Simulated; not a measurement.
# Sn2Lu2Pd4, BLYP: a self-consistent calculation at fixed positions

Program: an electronic-structure code (development build), plane waves with its own PAW datasets. The cell is strained, with displaced atoms. It was generated, and needn't be a real material.

## Input

Lengths are in Å, energies in eV and positions fractional. Keys for the starting density, mixing and convergence are left out.

```yaml
crystal:
  lattice:
    - [-3.280237, 0.137038, 3.40745]
    - [3.180063, -0.005728, 3.307276]
    - [-0.142766, 6.701966, 0.13131]
  atoms:
    - { symbol: Sn, position: [0.005581, 0.99168, 0.493698] }
    - { symbol: Sn, position: [0.508967, 0.499681, 0.010031] }
    - { symbol: Lu, position: [0.004508, 0.998393, 0.001421] }
    - { symbol: Lu, position: [0.494677, 0.500691, 0.501845] }
    - { symbol: Pd, position: [0.016038, 0.508309, 0.256055] }
    - { symbol: Pd, position: [0.497573, 0.002375, 0.742535] }
    - { symbol: Pd, position: [0.999063, 0.501267, 0.748911] }
    - { symbol: Pd, position: [0.486911, 0.002579, 0.249339] }
kpoints:
  mp_grid: { grid: [4, 4, 3], shift: [0.0, 0.5, 0.5] }
magnetization:
  spin_polarized: false
scf:
  occupations: { method: fermi_dirac }
  lower_state_search: "off"
hamiltonian:
  pseudopotentials: { kind: paw }
  xc: blyp
basis:
  ecutwfc: 420
```

## Result

- Free energy: -69548.8719 eV per cell, -8693.6090 eV per atom (its zero depends on the PAW datasets)
- Energy extrapolated to zero smearing: -69548.8087 eV per cell
- Valence electrons: 150
- k-points at the start of the run: 24
- Spin: not polarised

Electrons near each atom are the smooth valence density's integral over a sphere (radii in Å: Sn 1.40, Lu 1.40, Pd 1.40). The spheres may overlap, only waves up to 11 Å⁻¹ are summed, and the values aren't ionic charges.

| Atom | Electrons |
|---|---|
| Sn 1 | 12.44 |
| Sn 2 | 12.41 |
| Lu 3 | 23.02 |
| Lu 4 | 23.06 |
| Pd 5 | 17.47 |
| Pd 6 | 17.42 |
| Pd 7 | 17.43 |
| Pd 8 | 17.47 |

Long-wave Fourier components of the smooth valence density, as its integral over the cell times exp(-iG·r), in electrons:

| h k l | d, Å | Re | Im |
|---|---|---|---|
| 0 0 1 | 6.694 | -1.45 | -1.20 |
| 1 0 0 | 4.720 | -0.02 | -3.95 |
| 0 1 0 | 4.585 | -0.01 | 1.28 |
| 1 0 1 | 3.967 | 17.0 | 0.95 |
| 0 1 -1 | 3.790 | 18.7 | -0.22 |
| 0 1 1 | 3.775 | 19.9 | -0.65 |
| 1 0 -1 | 3.756 | 21.5 | 1.16 |
| 1 1 0 | 3.354 | 3.85 | 0.99 |
| 0 0 2 | 3.347 | 3.68 | -1.68 |
| 1 -1 0 | 3.227 | 3.71 | -2.45 |
| 1 1 1 | 3.046 | 1.99 | -2.46 |
| 1 -1 1 | 2.956 | 0.87 | -1.93 |
| 1 1 -1 | 2.954 | 0.03 | -0.52 |
| 1 -1 -1 | 2.860 | 1.12 | -0.26 |

This state isn't known to be the ground state.
